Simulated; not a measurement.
# Mg4Ti4O12, PBE +U: a self-consistent calculation at fixed positions

Program: an electronic-structure code (development build), plane waves with its own PAW datasets. The cell matches entry 5910000 of the Crystallography Open Database, at 1.003 times its volume per atom.

## Input

Lengths are in Å, energies in eV and positions fractional. Keys for the starting density, mixing and convergence are left out.

```yaml
crystal:
  lattice:
    - [5.54521298, 0.0, 0.0]
    - [6.41659215, 9.04572376, 0.0]
    - [3.20829608, 1.65769838, 4.208126]
  atoms:
    - { symbol: Mg, position: [0.358, 0.179, 0.358] }
    - { symbol: Mg, position: [0.358, 0.679, 0.358] }
    - { symbol: Mg, position: [0.642, 0.321, 0.642] }
    - { symbol: Mg, position: [0.642, 0.821, 0.642] }
    - { symbol: Ti, position: [0.142, 0.071, 0.142] }
    - { symbol: Ti, position: [0.142, 0.571, 0.142] }
    - { symbol: Ti, position: [0.858, 0.429, 0.858] }
    - { symbol: Ti, position: [0.858, 0.929, 0.858] }
    - { symbol: O, position: [0.555, 0.4725, 0.25] }
    - { symbol: O, position: [0.555, 0.9725, 0.25] }
    - { symbol: O, position: [0.25, 0.2775, 0.945] }
    - { symbol: O, position: [0.25, 0.7775, 0.945] }
    - { symbol: O, position: [0.945, 0.125, 0.555] }
    - { symbol: O, position: [0.945, 0.625, 0.555] }
    - { symbol: O, position: [0.445, 0.0275, 0.75] }
    - { symbol: O, position: [0.445, 0.5275, 0.75] }
    - { symbol: O, position: [0.75, 0.2225, 0.055] }
    - { symbol: O, position: [0.75, 0.7225, 0.055] }
    - { symbol: O, position: [0.055, 0.375, 0.445] }
    - { symbol: O, position: [0.055, 0.875, 0.445] }
kpoints:
  mp_grid: { grid: [4, 2, 4], shift: [0.0, 0.0, 0.0] }
magnetization:
  spin_polarized: true
scf:
  occupations: { method: fermi_dirac }
hamiltonian:
  pseudopotentials: { kind: paw }
  xc: pbe
  hubbard:
    projectors: all-electron-ortho-atomic
    sites: [{ species: Ti, l: d, u_eff: 2.7 }]
basis:
  ecutwfc: 420
```

## Result

- Free energy: -24521.7490 eV per cell, -1226.0875 eV per atom (its zero depends on the PAW datasets)
- Energy extrapolated to zero smearing: -24521.7490 eV per cell
- Valence electrons: 160
- k-points at the start of the run: 20
- Spin: collinear, with every site's spin moment under 0.01 μB

Electrons near each atom are the smooth valence density's integral over a sphere (radii in Å: Mg 1.40, Ti 1.40, O 0.95). The spheres may overlap, only waves up to 11 Å⁻¹ are summed, and the values aren't ionic charges.

| Atom | Electrons |
|---|---|
| Mg 1 | 9.91 |
| Mg 2 | 9.91 |
| Mg 3 | 9.91 |
| Mg 4 | 9.91 |
| Ti 5 | 11.38 |
| Ti 6 | 11.38 |
| Ti 7 | 11.38 |
| Ti 8 | 11.38 |
| O 9 | 5.74 |
| O 10 | 5.74 |
| O 11 | 5.74 |
| O 12 | 5.74 |
| O 13 | 5.74 |
| O 14 | 5.74 |
| O 15 | 5.74 |
| O 16 | 5.74 |
| O 17 | 5.74 |
| O 18 | 5.74 |
| O 19 | 5.74 |
| O 20 | 5.74 |

Long-wave Fourier components of the smooth valence density, as its integral over the cell times exp(-iG·r), in electrons:

| h k l | d, Å | Re | Im |
|---|---|---|---|
| 1 2 1 | 4.702 | -3.27 | 0.00 |
| 0 0 1 | 4.208 | 1.73 | 0.00 |
| 0 2 0 | 4.208 | 1.73 | 0.00 |
| 1 0 0 | 4.208 | 1.73 | 0.00 |
| 0 2 1 | 3.739 | -20.1 | 0.00 |
| 1 2 0 | 3.739 | -20.1 | 0.00 |
| 1 0 1 | 3.739 | -20.1 | 0.00 |
| 1 2 2 | 2.754 | -43.6 | 0.00 |
| 1 4 1 | 2.754 | -43.6 | 0.00 |
| 2 2 1 | 2.754 | -43.6 | 0.00 |
| 0 2 -1 | 2.546 | 27.8 | 0.00 |
| 1 0 -1 | 2.546 | 27.8 | 0.00 |
| 1 -2 0 | 2.546 | 27.8 | 0.00 |
| 1 4 2 | 2.376 | 0.54 | 0.00 |

This state isn't known to be the ground state.
